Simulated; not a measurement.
# Sb4Pd2Nd2, a composed functional: a self-consistent calculation at fixed positions

Program: an electronic-structure code (development build), plane waves with its own PAW datasets. The cell is strained, with displaced atoms. It was generated, and needn't be a real material.

## Input

Lengths are in Å, energies in eV and positions fractional. Keys for the starting density, mixing and convergence are left out.

```yaml
crystal:
  lattice:
    - [4.533685, 0.097812, -0.054382]
    - [0.097812, 4.564064, -0.01506]
    - [-0.118848, -0.032913, 10.018227]
  atoms:
    - { symbol: Sb, position: [0.751832, 0.27534, 0.47259] }
    - { symbol: Sb, position: [0.239123, 0.79165, 0.496349] }
    - { symbol: Pd, position: [0.755437, 0.314602, 0.984417] }
    - { symbol: Pd, position: [0.25339, 0.754195, 0.006798] }
    - { symbol: Nd, position: [0.267927, 0.213557, 0.254753] }
    - { symbol: Nd, position: [0.762413, 0.790851, 0.746372] }
    - { symbol: Sb, position: [0.233299, 0.202726, 0.653623] }
    - { symbol: Sb, position: [0.826145, 0.79701, 0.328855] }
kpoints:
  mp_grid: { grid: [4, 4, 2], shift: [0.0, 0.5, 0.0] }
magnetization:
  spin_polarized: false
scf:
  occupations: { method: fermi_dirac }
  lower_state_search: "off"
hamiltonian:
  pseudopotentials: { kind: paw }
  xc:
    exchange: { pbe: { weight: 1.0, kappa: 0.879, mu: 0.275 } }
    correlation: lda
basis:
  ecutwfc: 420
```

## Result

- Free energy: -55416.0132 eV per cell, -6927.0016 eV per atom (its zero depends on the PAW datasets)
- Energy extrapolated to zero smearing: -55415.5784 eV per cell
- Valence electrons: 124
- k-points at the start of the run: 16
- Spin: not polarised

Electrons near each atom are the smooth valence density's integral over a sphere (radii in Å: Sb 1.40, Pd 1.40, Nd 1.40). The spheres may overlap, only waves up to 11 Å⁻¹ are summed, and the values aren't ionic charges.

| Atom | Electrons |
|---|---|
| Sb 1 | 13.46 |
| Sb 2 | 13.63 |
| Pd 3 | 17.04 |
| Pd 4 | 17.04 |
| Nd 5 | 11.66 |
| Nd 6 | 11.57 |
| Sb 7 | 13.48 |
| Sb 8 | 13.55 |

Long-wave Fourier components of the smooth valence density, as its integral over the cell times exp(-iG·r), in electrons:

| h k l | d, Å | Re | Im |
|---|---|---|---|
| 0 0 1 | 10.016 | -9.03 | -2.61 |
| 0 0 2 | 5.008 | 22.5 | 5.29 |
| 0 1 0 | 4.561 | 7.27 | 0.83 |
| 1 0 0 | 4.530 | 7.37 | -1.25 |
| 1 0 -1 | 4.164 | -3.12 | 3.56 |
| 0 1 -1 | 4.160 | -10.7 | 2.65 |
| 0 1 1 | 4.142 | -9.05 | 2.10 |
| 1 0 1 | 4.091 | -4.26 | -0.04 |
| 1 0 -2 | 3.400 | 20.2 | -4.96 |
| 0 1 -2 | 3.382 | -0.50 | 1.48 |
| 0 1 2 | 3.362 | -19.2 | -1.89 |
| 0 0 3 | 3.339 | 27.1 | -0.24 |
| 1 0 2 | 3.321 | -23.4 | 0.74 |
| 1 1 0 | 3.285 | 12.8 | -4.93 |

This state isn't known to be the ground state.
